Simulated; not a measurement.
# F, r2SCAN: a self-consistent calculation at fixed positions

Program: an electronic-structure code (development build), plane waves with its own PAW datasets. The system is an isolated atom, molecule or cluster in a periodic box.

## Input

Lengths are in Å, energies in eV and positions fractional. Keys for the starting density, mixing and convergence are left out.

```yaml
crystal:
  lattice:
    - [10.702897, 0.0, 0.0]
    - [0.0, 9.507465, 0.0]
    - [0.0, 0.0, 9.232264]
  atoms:
    - { symbol: F, position: [0.848842, 0.144518, 0.415195] }
kpoints:
  mp_grid: { grid: [1, 1, 1], shift: [0.0, 0.0, 0.0] }
magnetization:
  spin_polarized: false
scf:
  occupations: { method: gaussian, width: 0.0689 }
  lower_state_search: "off"
hamiltonian:
  pseudopotentials: { kind: paw }
  xc: r2scan
basis:
  ecutwfc: 500
```

## Result

- Free energy: -804.6887 eV per cell, -804.6887 eV per atom (its zero depends on the PAW datasets)
- Energy extrapolated to zero smearing: -804.6521 eV per cell
- Valence electrons: 7
- k-points at the start of the run: 1
- Spin: not polarised

Electrons near each atom are the smooth valence density's integral over a sphere (radii in Å: F 0.96). The spheres may overlap, only waves up to 11 Å⁻¹ are summed, and the values aren't ionic charges.

| Atom | Electrons |
|---|---|
| F 1 | 6.26 |

Long-wave Fourier components of the smooth valence density, as its integral over the cell times exp(-iG·r), in electrons:

| h k l | d, Å | Re | Im |
|---|---|---|---|
| 1 0 0 | 10.703 | 3.98 | 5.56 |
| 0 1 0 | 9.508 | 4.18 | -5.35 |
| 0 0 1 | 9.232 | -5.84 | -3.44 |
| 1 1 0 | 7.108 | 6.63 | 0.28 |
| 1 -1 0 | 7.108 | -1.88 | 6.36 |
| 1 0 1 | 6.991 | -0.58 | -6.60 |
| 1 0 -1 | 6.991 | -6.06 | -2.68 |
| 0 1 1 | 6.623 | -6.12 | 2.41 |
| 0 1 -1 | 6.623 | -0.85 | 6.52 |
| 1 1 1 | 5.632 | -5.39 | -3.49 |
| 1 1 -1 | 5.632 | -5.67 | 3.03 |
| 1 -1 1 | 5.632 | 4.70 | -4.39 |
| 1 -1 -1 | 5.632 | -1.56 | -6.23 |
| 2 0 0 | 5.351 | -2.06 | 6.03 |

This state isn't known to be the ground state.
